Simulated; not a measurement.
# BeAs4O6K, PBE: a self-consistent calculation at fixed positions

Program: an electronic-structure code (development build), plane waves with its own PAW datasets. The cell is a known structure type with other elements put in, then strained and with its atoms displaced. It was generated, and needn't be a real material.

## Input

Lengths are in Å, energies in eV and positions fractional. Keys for the starting density, mixing and convergence are left out.

```yaml
crystal:
  lattice:
    - [2.37088, 4.138388, 0.027072]
    - [-2.568393, 4.252422, 0.003649]
    - [0.040667, 0.030796, 9.032318]
  atoms:
    - { symbol: Be, position: [0.020361, 0.020605, 0.988447] }
    - { symbol: As, position: [0.313248, 0.37801, 0.200484] }
    - { symbol: As, position: [0.660838, 0.683456, 0.221975] }
    - { symbol: As, position: [0.368766, 0.29782, 0.763223] }
    - { symbol: As, position: [0.655573, 0.697408, 0.793802] }
    - { symbol: O, position: [0.501078, 0.49081, 0.310111] }
    - { symbol: O, position: [0.518381, 0.976994, 0.320564] }
    - { symbol: O, position: [0.987685, 0.505507, 0.323693] }
    - { symbol: O, position: [0.059072, 0.495966, 0.676361] }
    - { symbol: O, position: [0.515994, 0.978633, 0.670075] }
    - { symbol: O, position: [0.555044, 0.46202, 0.680858] }
    - { symbol: K, position: [0.02371, 0.001043, 0.491253] }
kpoints:
  mp_grid: { grid: [4, 4, 2], shift: [0.5, 0.5, 0.5] }
magnetization:
  spin_polarized: false
scf:
  occupations: { method: fermi_dirac }
  lower_state_search: "off"
hamiltonian:
  pseudopotentials: { kind: paw }
  xc: pbe
basis:
  ecutwfc: 420
```

## Result

- Free energy: -24449.0504 eV per cell, -2037.4209 eV per atom (its zero depends on the PAW datasets)
- Energy extrapolated to zero smearing: -24448.9868 eV per cell
- Valence electrons: 107
- k-points at the start of the run: 16
- Spin: not polarised

Electrons near each atom are the smooth valence density's integral over a sphere (radii in Å: Be 1.31, As 1.40, O 0.95, K 1.40). The spheres may overlap, only waves up to 11 Å⁻¹ are summed, and the values aren't ionic charges.

| Atom | Electrons |
|---|---|
| Be 1 | 1.14 |
| As 2 | 15.55 |
| As 3 | 17.01 |
| As 4 | 17.37 |
| As 5 | 15.31 |
| O 6 | 6.08 |
| O 7 | 5.98 |
| O 8 | 5.98 |
| O 9 | 6.02 |
| O 10 | 6.09 |
| O 11 | 5.97 |
| K 12 | 7.84 |

Long-wave Fourier components of the smooth valence density, as its integral over the cell times exp(-iG·r), in electrons:

| h k l | d, Å | Re | Im |
|---|---|---|---|
| 0 0 1 | 9.032 | -9.77 | -0.30 |
| 0 0 2 | 4.516 | -55.2 | -2.74 |
| 0 1 0 | 4.342 | -23.8 | 2.32 |
| 1 1 0 | 4.192 | -26.8 | 1.72 |
| 1 0 0 | 4.169 | -28.4 | 0.57 |
| 0 1 -1 | 3.921 | -10.6 | -3.88 |
| 0 1 1 | 3.907 | -1.66 | 6.55 |
| 1 1 1 | 3.813 | -6.39 | -1.74 |
| 1 0 1 | 3.802 | -6.69 | -3.13 |
| 1 1 -1 | 3.792 | -3.69 | 2.37 |
| 1 0 -1 | 3.768 | -5.40 | 4.18 |
| 0 1 -2 | 3.137 | 32.6 | -5.74 |
| 0 1 2 | 3.123 | 22.5 | 2.74 |
| 1 1 2 | 3.084 | 34.4 | -2.58 |

This state isn't known to be the ground state.
